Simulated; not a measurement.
# La2NiO4, r2SCAN +U: a self-consistent calculation at fixed positions

Program: an electronic-structure code (development build), plane waves with its own PAW datasets. The cell matches entry 2002192 of the Crystallography Open Database, at 0.993 times its volume per atom.

## Input

Lengths are in Å, energies in eV and positions fractional. Keys for the starting density, mixing and convergence are left out.

```yaml
crystal:
  lattice:
    - [-1.93008181, 1.93008181, 6.30855894]
    - [1.93008181, -1.93008181, 6.30855894]
    - [1.93008181, 1.93008181, -6.30855894]
  atoms:
    - { symbol: La, position: [0.3614, 0.3614, 0.0] }
    - { symbol: La, position: [0.6386, 0.6386, 0.0] }
    - { symbol: Ni, position: [0.0, 0.0, 0.0] }
    - { symbol: O, position: [0.5, 0.0, 0.5] }
    - { symbol: O, position: [0.0, 0.5, 0.5] }
    - { symbol: O, position: [0.177, 0.177, 0.0] }
    - { symbol: O, position: [0.823, 0.823, 0.0] }
kpoints:
  mp_grid: { grid: [5, 5, 7], shift: [0.5, 0.5, 0.0] }
magnetization:
  spin_polarized: true
scf:
  occupations: { method: fermi_dirac }
hamiltonian:
  pseudopotentials: { kind: paw }
  xc: r2scan
  hubbard:
    projectors: all-electron-ortho-atomic
    sites: [{ species: Ni, l: d, u: 3.66, j: 0.86 }]
basis:
  ecutwfc: 500
```

## Result

- Free energy: -20658.8901 eV per cell, -2951.2700 eV per atom (its zero depends on the PAW datasets)
- Energy extrapolated to zero smearing: -20658.8875 eV per cell
- Valence electrons: 64
- k-points at the start of the run: 54
- Spin: collinear
- Total spin moment of the cell: about 2.0 μB

Electrons near each atom are the smooth valence density's integral over a sphere (radii in Å: La 1.40, Ni 1.38, O 0.95). The spheres may overlap, only waves up to 11 Å⁻¹ are summed, and the values aren't ionic charges. The spin moments are the program's own, from other spheres that don't overlap.

| Atom | Electrons | Spin moment, μB |
|---|---|---|
| La 1 | 8.18 | 0.00 |
| La 2 | 8.18 | 0.00 |
| Ni 3 | 18.19 | 1.67 |
| O 4 | 5.80 | 0.07 |
| O 5 | 5.80 | 0.07 |
| O 6 | 5.68 | 0.04 |
| O 7 | 5.68 | 0.04 |

Eigenvalues of the Hubbard occupation matrices (spin up; spin down):

- Ni 3 3d: 0.99 0.99 0.99 0.99 0.99; 0.12 0.17 0.99 0.99 0.99

Long-wave Fourier components of the smooth valence density, as its integral over the cell times exp(-iG·r), in electrons:

| h k l | d, Å | Re | Im |
|---|---|---|---|
| 1 1 -1 | 6.309 | 18.3 | 0.00 |
| 0 1 0 | 3.691 | 12.1 | 0.00 |
| 0 1 -1 | 3.691 | 12.1 | 0.00 |
| 1 0 0 | 3.691 | 12.1 | 0.00 |
| 1 0 -1 | 3.691 | 12.1 | 0.00 |
| 2 2 -2 | 3.154 | 12.6 | 0.00 |
| 1 2 -2 | 2.844 | 10.8 | 0.00 |
| 1 2 -1 | 2.844 | 10.8 | 0.00 |
| 2 1 -2 | 2.844 | 10.8 | 0.00 |
| 2 1 -1 | 2.844 | 10.8 | 0.00 |
| 0 0 1 | 2.729 | 19.7 | 0.00 |
| 1 -1 0 | 2.729 | 19.7 | 0.00 |
| 0 2 -1 | 2.505 | -1.57 | 0.00 |
| 1 1 0 | 2.505 | -1.57 | 0.00 |

This state isn't known to be the ground state.
